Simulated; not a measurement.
# Gd2Zn6Ge3, a composed functional +U: a self-consistent calculation at fixed positions

Program: an electronic-structure code (development build), plane waves with its own PAW datasets. The cell matches entry 1533566 of the Crystallography Open Database, at 1.046 times its volume per atom.

## Input

Lengths are in Å, energies in eV and positions fractional. Keys for the starting density, mixing and convergence are left out.

```yaml
crystal:
  lattice:
    - [3.854362, 6.67595, 0.0]
    - [-3.854362, 6.67595, 0.0]
    - [0.0, 0.0, 4.090428]
  atoms:
    - { symbol: Gd, position: [0.3333, 0.3334, 0.0] }
    - { symbol: Gd, position: [0.6667, 0.6666, 0.0] }
    - { symbol: Zn, position: [0.7128, 0.2872, 0.5] }
    - { symbol: Zn, position: [0.2872, 0.0, 0.5] }
    - { symbol: Zn, position: [0.0, 0.7128, 0.5] }
    - { symbol: Ge, position: [0.3871, 0.6129, 0.5] }
    - { symbol: Ge, position: [0.6129, 0.0, 0.5] }
    - { symbol: Ge, position: [0.0, 0.3871, 0.5] }
    - { symbol: Zn, position: [0.1916, 0.8084, 0.0] }
    - { symbol: Zn, position: [0.8084, 0.0, 0.0] }
    - { symbol: Zn, position: [0.0, 0.1916, 0.0] }
kpoints:
  mp_grid: { grid: [3, 3, 5], shift: [0.0, 0.0, 0.0] }
magnetization:
  spin_polarized: false
scf:
  occupations: { method: fermi_dirac }
hamiltonian:
  pseudopotentials: { kind: paw }
  xc: { exchange: r2scan, correlation: pbesol }
  hubbard:
    projectors: all-electron-ortho-atomic
    sites: [{ species: Gd, l: f, u: 8.29, j: 0.41 }]
basis:
  ecutwfc: 500
```

## Result

- Free energy: -51612.2387 eV per cell, -4692.0217 eV per atom (its zero depends on the PAW datasets)
- Energy extrapolated to zero smearing: -51612.1863 eV per cell
- Valence electrons: 150
- k-points at the start of the run: 23 (the crystal's symmetry wasn't imposed)
- Spin: not polarised

Electrons near each atom are the smooth valence density's integral over a sphere (radii in Å: Gd 1.40, Zn 1.40, Ge 1.40). The spheres may overlap, only waves up to 11 Å⁻¹ are summed, and the values aren't ionic charges.

| Atom | Electrons |
|---|---|
| Gd 1 | 15.97 |
| Gd 2 | 15.97 |
| Zn 3 | 11.21 |
| Zn 4 | 11.21 |
| Zn 5 | 11.21 |
| Ge 6 | 13.16 |
| Ge 7 | 13.16 |
| Ge 8 | 13.16 |
| Zn 9 | 11.41 |
| Zn 10 | 11.41 |
| Zn 11 | 11.41 |

Eigenvalues of the Hubbard occupation matrices (for one spin):

- Gd 1 4f: 0.00 0.00 0.00 0.99 0.99 0.99 0.99
- Gd 2 4f: 0.00 0.00 0.00 0.99 0.99 0.99 0.99

Long-wave Fourier components of the smooth valence density, as its integral over the cell times exp(-iG·r), in electrons:

| h k l | d, Å | Re | Im |
|---|---|---|---|
| 1 0 0 | 6.676 | 2.42 | 0.00 |
| 0 1 0 | 6.676 | 2.41 | 0.00 |
| 1 1 0 | 6.676 | 2.42 | 0.00 |
| 0 0 1 | 4.090 | -7.50 | 0.00 |
| 1 -1 0 | 3.854 | -2.80 | 14.0 |
| 2 1 0 | 3.854 | -2.80 | -14.0 |
| 1 2 0 | 3.854 | -2.80 | 14.0 |
| 1 0 1 | 3.488 | 4.37 | 0.00 |
| 1 0 -1 | 3.488 | 4.37 | 0.00 |
| 0 1 1 | 3.488 | 4.36 | 0.00 |
| 0 1 -1 | 3.488 | 4.36 | 0.00 |
| 1 1 1 | 3.488 | 4.37 | 0.00 |
| 1 1 -1 | 3.488 | 4.37 | 0.00 |
| 2 0 0 | 3.338 | -9.46 | 0.00 |

This state isn't known to be the ground state.
